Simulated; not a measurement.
# HSnGaCa, PBE: a self-consistent calculation at fixed positions

Program: an electronic-structure code (development build), plane waves with its own PAW datasets. The cell is strained, with displaced atoms. It was generated, and needn't be a real material.

## Input

Lengths are in Å, energies in eV and positions fractional. Keys for the starting density, mixing and convergence are left out.

```yaml
crystal:
  lattice:
    - [2.211352, 3.831321, 0.002332]
    - [-2.211991, 3.83169, 0.00224]
    - [0.000104, 0.00299, 5.013673]
  atoms:
    - { symbol: H, position: [0.666558, 0.684105, 0.965884] }
    - { symbol: Sn, position: [0.344531, 0.329332, 0.454434] }
    - { symbol: Ga, position: [0.698865, 0.656319, 0.599676] }
    - { symbol: Ca, position: [0.005389, 0.005082, 0.006699] }
kpoints:
  mp_grid: { grid: [5, 5, 4], shift: [0.0, 0.0, 0.0] }
magnetization:
  spin_polarized: false
scf:
  occupations: { method: fermi_dirac, width: 0.1268 }
  lower_state_search: "off"
hamiltonian:
  pseudopotentials: { kind: paw }
  xc: pbe
basis:
  ecutwfc: 420
```

## Result

- Free energy: -11641.3472 eV per cell, -2910.3368 eV per atom (its zero depends on the PAW datasets)
- Energy extrapolated to zero smearing: -11641.3381 eV per cell
- Valence electrons: 38
- k-points at the start of the run: 51
- Spin: not polarised

Electrons near each atom are the smooth valence density's integral over a sphere (radii in Å: H 0.66, Sn 1.40, Ga 1.40, Ca 1.40). The spheres may overlap, only waves up to 11 Å⁻¹ are summed, and the values aren't ionic charges.

| Atom | Electrons |
|---|---|
| H 1 | 0.63 |
| Sn 2 | 12.38 |
| Ga 3 | 12.13 |
| Ca 4 | 8.35 |

Long-wave Fourier components of the smooth valence density, as its integral over the cell times exp(-iG·r), in electrons:

| h k l | d, Å | Re | Im |
|---|---|---|---|
| 0 0 1 | 5.014 | -11.3 | 3.22 |
| 1 1 0 | 3.832 | -4.71 | -0.40 |
| 0 1 0 | 3.831 | -4.12 | 0.37 |
| 1 0 0 | 3.831 | -2.57 | 2.01 |
| 1 1 1 | 3.046 | 19.8 | -4.63 |
| 0 1 1 | 3.045 | 6.56 | -0.89 |
| 1 0 1 | 3.045 | 4.85 | -0.73 |
| 0 1 -1 | 3.043 | 19.9 | 3.38 |
| 1 0 -1 | 3.043 | 19.2 | 0.61 |
| 1 1 -1 | 3.043 | 6.95 | 0.42 |
| 0 0 2 | 2.507 | 13.6 | -4.24 |
| 1 2 0 | 2.212 | 17.9 | -1.17 |
| 2 1 0 | 2.212 | 17.5 | -3.62 |
| 1 -1 0 | 2.212 | 17.6 | -2.47 |

This state isn't known to be the ground state.
